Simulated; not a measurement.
# Sn2RhNb6, a composed functional: a self-consistent calculation at fixed positions

Program: an electronic-structure code (development build), plane waves with its own PAW datasets. The cell is a known structure type with other elements put in, at an estimated volume. It was generated, and needn't be a real material.

## Input

Lengths are in Å, energies in eV and positions fractional. Keys for the starting density, mixing and convergence are left out.

```yaml
crystal:
  lattice:
    - [0.0, 5.19825, 0.0]
    - [4.7853, -2.599125, 0.0]
    - [1.242089, 0.0, -8.760229]
  atoms:
    - { symbol: Sn, position: [0.14474, 0.28948, 0.75097] }
    - { symbol: Sn, position: [0.85526, 0.71052, 0.24903] }
    - { symbol: Rh, position: [0.0, 0.0, 0.0] }
    - { symbol: Nb, position: [0.4703, 0.9406, 0.7247] }
    - { symbol: Nb, position: [0.5297, 0.0594, 0.2753] }
    - { symbol: Nb, position: [0.2926, 0.5852, 0.0705] }
    - { symbol: Nb, position: [0.7074, 0.4148, 0.9295] }
    - { symbol: Nb, position: [0.1736, 0.3472, 0.4092] }
    - { symbol: Nb, position: [0.8264, 0.6528, 0.5908] }
kpoints:
  mp_grid: { grid: [3, 3, 1], shift: [0, 0, 0] }
magnetization:
  spin_polarized: false
scf:
  occupations: { method: fermi_dirac }
hamiltonian:
  pseudopotentials: { kind: paw }
  xc:
    exchange: hjs_pbesol
    correlation: pbesol
    exx: { coeff: 0.27, omega: 0.284 }
basis:
  ecutwfc: 420
```

## Result

The hybrid ran on the mesh above. Its free energy and density were then corrected to a 4×4×2 mesh, by adding the change that a PBEsol run showed between the two meshes.

- Free energy: -45392.2395 eV per cell, -5043.5822 eV per atom (its zero depends on the PAW datasets)
- Valence electrons: 123
- k-points at the start of the run: 4
- Spin: not polarised

Electrons near each atom are the smooth valence density's integral over a sphere (radii in Å: Sn 1.40, Rh 1.40, Nb 1.40). The spheres may overlap, only waves up to 11 Å⁻¹ are summed, and the values aren't ionic charges.

| Atom | Electrons |
|---|---|
| Sn 1 | 12.37 |
| Sn 2 | 12.37 |
| Rh 3 | 16.31 |
| Nb 4 | 10.86 |
| Nb 5 | 10.86 |
| Nb 6 | 10.97 |
| Nb 7 | 10.97 |
| Nb 8 | 10.87 |
| Nb 9 | 10.87 |

Long-wave Fourier components of the smooth valence density, as its integral over the cell times exp(-iG·r), in electrons:

| h k l | d, Å | Re | Im |
|---|---|---|---|
| 0 0 1 | 8.760 | 13.9 | 0.00 |
| 0 1 0 | 4.738 | -1.07 | 0.00 |
| 1 0 0 | 4.558 | 12.1 | 0.00 |
| 1 -1 0 | 4.558 | 12.1 | 0.00 |
| 0 1 1 | 4.436 | 15.0 | 0.00 |
| 0 0 2 | 4.380 | -5.65 | 0.00 |
| 1 0 1 | 4.160 | 8.36 | 0.00 |
| 1 -1 -1 | 4.160 | 8.36 | 0.00 |
| 0 1 -1 | 3.942 | -3.88 | 0.00 |
| 1 0 -1 | 3.936 | 1.49 | 0.00 |
| 1 -1 1 | 3.936 | 1.49 | 0.00 |
| 0 1 2 | 3.468 | 10.4 | 0.00 |
| 1 0 2 | 3.270 | 14.8 | 0.00 |
| 1 -1 -2 | 3.270 | 14.8 | 0.00 |

This state isn't known to be the ground state.
